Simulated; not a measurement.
# Zr2Cl2, a composed functional: a self-consistent calculation at fixed positions

Program: an electronic-structure code (development build), plane waves with its own PAW datasets. The cell is a known structure type with other elements put in, at an estimated volume. It was generated, and needn't be a real material.

## Input

Lengths are in Å, energies in eV and positions fractional. Keys for the starting density, mixing and convergence are left out.

```yaml
crystal:
  lattice:
    - [3.356913, 0.0, 0.0]
    - [-1.678456, 2.907178, 0.0]
    - [-1.678456, 0.969059, 8.966525]
  atoms:
    - { symbol: Zr, position: [0.2092, 0.7908, 0.6276] }
    - { symbol: Zr, position: [0.7908, 0.2092, 0.3724] }
    - { symbol: Cl, position: [0.3917, 0.6083, 0.1751] }
    - { symbol: Cl, position: [0.6083, 0.3917, 0.8249] }
kpoints:
  mp_grid: { grid: [6, 6, 2], shift: [0.5, 0.5, 0.0] }
magnetization:
  spin_polarized: false
scf:
  occupations: { method: fermi_dirac, width: 0.0681 }
  lower_state_search: "off"
hamiltonian:
  pseudopotentials: { kind: paw }
  xc: { exchange: r2scan, correlation: pbe }
basis:
  ecutwfc: 500
```

## Result

- Free energy: -10562.5508 eV per cell, -2640.6377 eV per atom (its zero depends on the PAW datasets)
- Energy extrapolated to zero smearing: -10562.5468 eV per cell
- Valence electrons: 38
- k-points at the start of the run: 24
- Spin: not polarised

Electrons near each atom are the smooth valence density's integral over a sphere (radii in Å: Zr 1.40, Cl 1.28). The spheres may overlap, only waves up to 11 Å⁻¹ are summed, and the values aren't ionic charges.

| Atom | Electrons |
|---|---|
| Zr 1 | 10.02 |
| Zr 2 | 10.02 |
| Cl 3 | 6.34 |
| Cl 4 | 6.34 |

Long-wave Fourier components of the smooth valence density, as its integral over the cell times exp(-iG·r), in electrons:

| h k l | d, Å | Re | Im |
|---|---|---|---|
| 0 0 1 | 8.966 | -9.36 | 0.00 |
| 0 0 2 | 4.483 | -6.25 | 0.00 |
| 0 0 3 | 2.989 | 1.67 | 0.00 |
| 0 1 0 | 2.890 | -2.25 | 0.00 |
| 1 0 0 | 2.890 | -2.25 | 0.00 |
| 1 -1 -1 | 2.890 | -2.25 | 0.00 |
| 0 1 1 | 2.842 | -8.18 | 0.00 |
| 1 0 -1 | 2.842 | -8.18 | 0.00 |
| 1 -1 0 | 2.842 | -8.18 | 0.00 |
| 0 1 -1 | 2.668 | -0.17 | 0.00 |
| 1 0 1 | 2.668 | -0.17 | 0.00 |
| 1 -1 -2 | 2.668 | -0.17 | 0.00 |
| 0 1 2 | 2.558 | 14.2 | 0.00 |
| 1 0 -2 | 2.558 | 14.2 | 0.00 |

This state isn't known to be the ground state.
